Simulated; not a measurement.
# Ca4Ga4Pt4, LDA with spin-orbit coupling: a self-consistent calculation at fixed positions

Program: an electronic-structure code (development build), plane waves with its own PAW datasets. The cell matches entry 1527281 of the Crystallography Open Database, at 1.013 times its volume per atom.

## Input

Lengths are in Å, energies in eV and positions fractional. Keys for the starting density, mixing and convergence are left out.

```yaml
crystal:
  lattice:
    - [7.214076, 0.0, 0.0]
    - [0.0, 4.447542, 0.0]
    - [0.0, 0.0, 7.626796]
  atoms:
    - { symbol: Ca, position: [0.0088, 0.25, 0.6911] }
    - { symbol: Ca, position: [0.4912, 0.75, 0.1911] }
    - { symbol: Ca, position: [0.5088, 0.25, 0.8089] }
    - { symbol: Ca, position: [0.9912, 0.75, 0.3089] }
    - { symbol: Ga, position: [0.1704, 0.25, 0.0788] }
    - { symbol: Ga, position: [0.3296, 0.75, 0.5788] }
    - { symbol: Ga, position: [0.6704, 0.25, 0.4212] }
    - { symbol: Ga, position: [0.8296, 0.75, 0.9212] }
    - { symbol: Pt, position: [0.2983, 0.25, 0.4014] }
    - { symbol: Pt, position: [0.2017, 0.75, 0.9014] }
    - { symbol: Pt, position: [0.7983, 0.25, 0.0986] }
    - { symbol: Pt, position: [0.7017, 0.75, 0.5986] }
kpoints:
  mp_grid: { grid: [3, 4, 3], shift: [0.5, 0.0, 0.0] }
magnetization:
  noncollinear: true
  spin_orbit: true
scf:
  occupations: { method: fermi_dirac }
hamiltonian:
  pseudopotentials: { kind: paw_fr }
  xc: lda
basis:
  ecutwfc: 420
```

## Result

- Free energy: -71042.6167 eV per cell, -5920.2181 eV per atom (its zero depends on the PAW datasets)
- Energy extrapolated to zero smearing: -71042.5005 eV per cell
- Valence electrons: 164
- k-points at the start of the run: 12
- Spin: spinor wavefunctions, with every site's spin moment under 0.01 μB

Electrons near each atom are the smooth valence density's integral over a sphere (radii in Å: Ca 1.40, Ga 1.40, Pt 1.40). The spheres may overlap, only waves up to 11 Å⁻¹ are summed, and the values aren't ionic charges.

| Atom | Electrons |
|---|---|
| Ca 1 | 8.53 |
| Ca 2 | 8.53 |
| Ca 3 | 8.53 |
| Ca 4 | 8.53 |
| Ga 5 | 12.13 |
| Ga 6 | 12.13 |
| Ga 7 | 12.13 |
| Ga 8 | 12.13 |
| Pt 9 | 17.01 |
| Pt 10 | 17.01 |
| Pt 11 | 17.01 |
| Pt 12 | 17.01 |

Long-wave Fourier components of the smooth valence density, as its integral over the cell times exp(-iG·r), in electrons:

| h k l | d, Å | Re | Im |
|---|---|---|---|
| 1 0 1 | 5.241 | 22.4 | 0.00 |
| 1 0 -1 | 5.241 | 22.4 | 0.00 |
| 0 1 1 | 3.842 | -24.9 | 0.00 |
| 0 1 -1 | 3.842 | 24.9 | 0.00 |
| 0 0 2 | 3.813 | 19.5 | 0.00 |
| 2 0 0 | 3.607 | -37.5 | 0.00 |
| 1 1 1 | 3.391 | 8.12 | 0.00 |
| 1 1 -1 | 3.391 | 8.12 | 0.00 |
| 1 -1 1 | 3.391 | -8.12 | 0.00 |
| 1 -1 -1 | 3.391 | -8.12 | 0.00 |
| 1 0 2 | 3.371 | 14.2 | 0.00 |
| 1 0 -2 | 3.371 | -14.2 | 0.00 |
| 2 0 1 | 3.261 | 2.76 | 0.00 |
| 2 0 -1 | 3.261 | -2.76 | 0.00 |

This state isn't known to be the ground state.
